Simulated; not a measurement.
# O4Cl2Cd2Bi2, r2SCAN: a self-consistent calculation at fixed positions

Program: an electronic-structure code (development build), plane waves with its own PAW datasets. The cell is strained, with displaced atoms. It was generated, and needn't be a real material.

## Input

Lengths are in Å, energies in eV and positions fractional. Keys for the starting density, mixing and convergence are left out.

```yaml
crystal:
  lattice:
    - [7.546053, 0.216184, -0.134168]
    - [0.117944, 4.185828, -0.003522]
    - [-1.309378, -0.039556, 6.209844]
  atoms:
    - { symbol: O, position: [0.853452, 0.241171, 0.526902] }
    - { symbol: O, position: [0.147708, 0.747636, 0.506919] }
    - { symbol: O, position: [0.418387, 0.285547, 0.592316] }
    - { symbol: O, position: [0.60663, 0.780075, 0.431194] }
    - { symbol: Cl, position: [0.806088, 0.72268, 0.013759] }
    - { symbol: Cl, position: [0.151316, 0.250141, 0.955811] }
    - { symbol: Cd, position: [0.931248, 0.750429, 0.679833] }
    - { symbol: Cd, position: [0.086773, 0.288113, 0.324083] }
    - { symbol: Bi, position: [0.566527, 0.243542, 0.304431] }
    - { symbol: Bi, position: [0.416506, 0.737567, 0.659176] }
kpoints:
  mp_grid: { grid: [3, 4, 3], shift: [0.0, 0.5, 0.0] }
magnetization:
  spin_polarized: false
scf:
  occupations: { method: fermi_dirac }
  lower_state_search: "off"
hamiltonian:
  pseudopotentials: { kind: paw }
  xc: r2scan
basis:
  ecutwfc: 500
```

## Result

- Free energy: -45801.1096 eV per cell, -4580.1110 eV per atom (its zero depends on the PAW datasets)
- Energy extrapolated to zero smearing: -45801.1096 eV per cell
- Valence electrons: 108
- k-points at the start of the run: 18
- Spin: not polarised

Electrons near each atom are the smooth valence density's integral over a sphere (radii in Å: O 0.95, Cl 1.28, Cd 1.40, Bi 1.40). The spheres may overlap, only waves up to 11 Å⁻¹ are summed, and the values aren't ionic charges.

| Atom | Electrons |
|---|---|
| O 1 | 5.58 |
| O 2 | 5.71 |
| O 3 | 5.78 |
| O 4 | 5.70 |
| Cl 5 | 6.23 |
| Cl 6 | 6.23 |
| Cd 7 | 18.64 |
| Cd 8 | 18.54 |
| Bi 9 | 12.68 |
| Bi 10 | 13.08 |

Long-wave Fourier components of the smooth valence density, as its integral over the cell times exp(-iG·r), in electrons:

| h k l | d, Å | Re | Im |
|---|---|---|---|
| 1 0 0 | 7.348 | 12.5 | -1.47 |
| 0 0 1 | 6.186 | -35.9 | 2.14 |
| 1 0 -1 | 5.358 | 3.20 | -0.51 |
| 1 0 1 | 4.284 | 0.08 | 5.05 |
| 0 1 0 | 4.181 | -4.90 | 0.45 |
| 1 1 0 | 3.723 | -13.4 | 4.01 |
| 2 0 0 | 3.674 | 23.8 | -2.58 |
| 1 -1 0 | 3.550 | 7.80 | 2.09 |
| 2 0 -1 | 3.523 | 21.7 | -2.35 |
| 0 1 -1 | 3.464 | 36.1 | -3.45 |
| 0 1 1 | 3.463 | -34.2 | -0.62 |
| 1 1 -1 | 3.363 | 2.86 | -8.52 |
| 1 -1 -1 | 3.233 | -4.57 | -5.54 |
| 1 0 -2 | 3.110 | -4.74 | -0.88 |

This state isn't known to be the ground state.
